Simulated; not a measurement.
# Cu2Sc2O4, PBE +U: a self-consistent calculation at fixed positions

Program: an electronic-structure code (development build), plane waves with its own PAW datasets. The cell matches entry 4000163 of the Crystallography Open Database, at 1.024 times its volume per atom.

## Input

Lengths are in Å, energies in eV and positions fractional. Keys for the starting density, mixing and convergence are left out.

```yaml
crystal:
  lattice:
    - [3.24454527, 0.0, 0.0]
    - [-1.62227263, 2.80985946, 0.0]
    - [0.0, 0.0, 11.4948567]
  atoms:
    - { symbol: Cu, position: [0.3333, 0.6667, 0.25] }
    - { symbol: Cu, position: [0.6666, 0.3333, 0.75] }
    - { symbol: Sc, position: [0.0, 0.0, 0.0] }
    - { symbol: Sc, position: [0.0, 0.0, 0.5] }
    - { symbol: O, position: [0.3333, 0.6667, 0.08955] }
    - { symbol: O, position: [0.6666, 0.3333, 0.58955] }
    - { symbol: O, position: [0.3333, 0.6667, 0.41045] }
    - { symbol: O, position: [0.6667, 0.3334, 0.91045] }
kpoints:
  mp_grid: { grid: [6, 6, 2], shift: [0.0, 0.0, 0.5] }
magnetization:
  spin_polarized: false
scf:
  occupations: { method: fermi_dirac }
hamiltonian:
  pseudopotentials: { kind: paw }
  xc: pbe
  hubbard:
    projectors: all-electron-ortho-atomic
    sites: [{ species: Cu, l: d, u_eff: 1.8 }]
basis:
  ecutwfc: 420
```

## Result

- Free energy: -19800.2527 eV per cell, -2475.0316 eV per atom (its zero depends on the PAW datasets)
- Energy extrapolated to zero smearing: -19800.2527 eV per cell
- Valence electrons: 84
- k-points at the start of the run: 36
- Spin: not polarised

Electrons near each atom are the smooth valence density's integral over a sphere (radii in Å: Cu 1.40, Sc 1.40, O 0.95). The spheres may overlap, only waves up to 11 Å⁻¹ are summed, and the values aren't ionic charges.

| Atom | Electrons |
|---|---|
| Cu 1 | 18.92 |
| Cu 2 | 18.92 |
| Sc 3 | 9.88 |
| Sc 4 | 9.88 |
| O 5 | 5.76 |
| O 6 | 5.76 |
| O 7 | 5.76 |
| O 8 | 5.76 |

Eigenvalues of the Hubbard occupation matrices (for one spin):

- Cu 1 3d: 0.86 0.99 0.99 1.00 1.00
- Cu 2 3d: 0.86 0.99 0.99 1.00 1.00

Long-wave Fourier components of the smooth valence density, as its integral over the cell times exp(-iG·r), in electrons:

| h k l | d, Å | Re | Im |
|---|---|---|---|
| 0 0 2 | 5.747 | -7.14 | 0.00 |
| 0 0 4 | 2.874 | 29.9 | 0.00 |
| 0 1 0 | 2.810 | -10.9 | 0.00 |
| 1 0 0 | 2.810 | -10.9 | -0.01 |
| 1 -1 0 | 2.810 | -10.9 | -0.01 |
| 0 1 1 | 2.729 | 31.8 | 0.00 |
| 0 1 -1 | 2.729 | -31.8 | 0.00 |
| 1 0 1 | 2.729 | -31.8 | -0.01 |
| 1 0 -1 | 2.729 | 31.8 | 0.01 |
| 1 -1 1 | 2.729 | 31.8 | 0.01 |
| 1 -1 -1 | 2.729 | -31.8 | -0.01 |
| 0 1 2 | 2.524 | 20.6 | 0.00 |
| 0 1 -2 | 2.524 | 20.6 | 0.00 |
| 1 0 2 | 2.524 | 20.6 | 0.01 |

This state isn't known to be the ground state.
